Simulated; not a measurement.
# Ir4As2, HSE06: a self-consistent calculation at fixed positions

Program: an electronic-structure code (development build), plane waves with its own PAW datasets. The cell is a known structure type with other elements put in, at an estimated volume. It was generated, and needn't be a real material.

## Input

Lengths are in Å, energies in eV and positions fractional. Keys for the starting density, mixing and convergence are left out.

```yaml
crystal:
  lattice:
    - [0.0, 4.080044, 0.0]
    - [4.080044, 0.0, 0.0]
    - [2.040022, 2.040022, -6.903466]
  atoms:
    - { symbol: Ir, position: [0.5, 0.0, 0.0] }
    - { symbol: Ir, position: [0.0, 0.5, 0.0] }
    - { symbol: Ir, position: [0.325, 0.325, 0.35] }
    - { symbol: Ir, position: [0.675, 0.675, 0.65] }
    - { symbol: As, position: [0.136, 0.136, 0.728] }
    - { symbol: As, position: [0.864, 0.864, 0.272] }
kpoints:
  mp_grid: { grid: [3, 3, 2], shift: [0, 0, 0] }
magnetization:
  spin_polarized: false
scf:
  occupations: { method: fermi_dirac, width: 0.1304 }
hamiltonian:
  pseudopotentials: { kind: paw }
  xc: hse06
basis:
  ecutwfc: 420
```

## Result

The hybrid ran on the mesh above. Its free energy and density were then corrected to a 5×5×3 mesh, by adding the change that a PBE run showed between the two meshes.

- Free energy: -57457.2512 eV per cell, -9576.2085 eV per atom (its zero depends on the PAW datasets)
- Valence electrons: 98
- k-points at the start of the run: 8
- Spin: not polarised

Electrons near each atom are the smooth valence density's integral over a sphere (radii in Å: Ir 1.40, As 1.40). The spheres may overlap, only waves up to 11 Å⁻¹ are summed, and the values aren't ionic charges.

| Atom | Electrons |
|---|---|
| Ir 1 | 15.74 |
| Ir 2 | 15.74 |
| Ir 3 | 15.59 |
| Ir 4 | 15.59 |
| As 5 | 13.86 |
| As 6 | 13.86 |

Long-wave Fourier components of the smooth valence density, as its integral over the cell times exp(-iG·r), in electrons:

| h k l | d, Å | Re | Im |
|---|---|---|---|
| 0 0 1 | 6.904 | 8.79 | 0.00 |
| 0 1 0 | 3.913 | 3.92 | 0.00 |
| 0 1 1 | 3.913 | 3.92 | 0.00 |
| 1 0 0 | 3.913 | 3.92 | 0.00 |
| 1 0 1 | 3.913 | 3.92 | 0.00 |
| 0 0 2 | 3.452 | -5.17 | 0.00 |
| 0 1 2 | 3.053 | 3.16 | 0.00 |
| 0 1 -1 | 3.053 | 3.16 | 0.00 |
| 1 0 2 | 3.053 | 3.16 | 0.00 |
| 1 0 -1 | 3.053 | 3.16 | 0.00 |
| 1 1 1 | 2.885 | 19.3 | 0.00 |
| 1 -1 0 | 2.885 | 19.3 | 0.00 |
| 1 1 0 | 2.662 | -30.1 | 0.00 |
| 1 1 2 | 2.662 | -30.1 | 0.00 |

This state isn't known to be the ground state.
